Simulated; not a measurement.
# Rh, PBE with spin-orbit coupling: a self-consistent calculation at fixed positions

Program: an electronic-structure code (development build), plane waves with its own PAW datasets. The cell is a known structure type with other elements put in, at an estimated volume. It was generated, and needn't be a real material.

## Input

Lengths are in Å, energies in eV and positions fractional. Keys for the starting density, mixing and convergence are left out.

```yaml
crystal:
  lattice:
    - [0.0, 1.873719, 1.873719]
    - [1.873719, 0.0, 1.873719]
    - [1.873719, 1.873719, 0.0]
  atoms:
    - { symbol: Rh, position: [0.0, 0.0, 0.0], spin: 1, spin_axis: [0.0, 0.70711, 0.70711] }
kpoints:
  mp_grid: { grid: [8, 8, 8], shift: [0.0, 0.0, 0.0] }
magnetization:
  noncollinear: true
  spin_orbit: true
scf:
  occupations: { method: gaussian, width: 0.2281 }
hamiltonian:
  pseudopotentials: { kind: paw_fr }
  xc: pbe
basis:
  ecutwfc: 420
```

## Result

- Free energy: -6404.6366 eV per cell, -6404.6366 eV per atom (its zero depends on the PAW datasets)
- Energy extrapolated to zero smearing: -6404.6142 eV per cell
- Valence electrons: 17
- k-points at the start of the run: 95
- Spin: spinor wavefunctions, with every site's spin moment under 0.01 μB

Electrons near each atom are the smooth valence density's integral over a sphere (radii in Å: Rh 1.40). The spheres may overlap, only waves up to 11 Å⁻¹ are summed, and the values aren't ionic charges.

| Atom | Electrons |
|---|---|
| Rh 1 | 16.58 |

Long-wave Fourier components of the smooth valence density, as its integral over the cell times exp(-iG·r), in electrons:

| h k l | d, Å | Re | Im |
|---|---|---|---|
| 0 1 0 | 2.164 | 7.44 | 0.00 |
| 1 0 0 | 2.164 | 7.44 | 0.00 |
| 1 1 1 | 2.164 | 7.44 | 0.00 |
| 0 0 1 | 2.164 | 7.44 | 0.00 |
| 1 1 0 | 1.874 | 5.98 | 0.00 |
| 0 1 1 | 1.874 | 5.98 | 0.00 |
| 1 0 1 | 1.874 | 5.98 | 0.00 |
| 1 -1 0 | 1.325 | 2.68 | 0.00 |
| 0 1 -1 | 1.325 | 2.68 | 0.00 |
| 1 0 -1 | 1.325 | 2.68 | 0.00 |
| 1 2 1 | 1.325 | 2.68 | 0.00 |
| 2 1 1 | 1.325 | 2.68 | 0.00 |
| 1 1 2 | 1.325 | 2.68 | 0.00 |
| 0 2 1 | 1.130 | 1.47 | 0.00 |

This state isn't known to be the ground state.
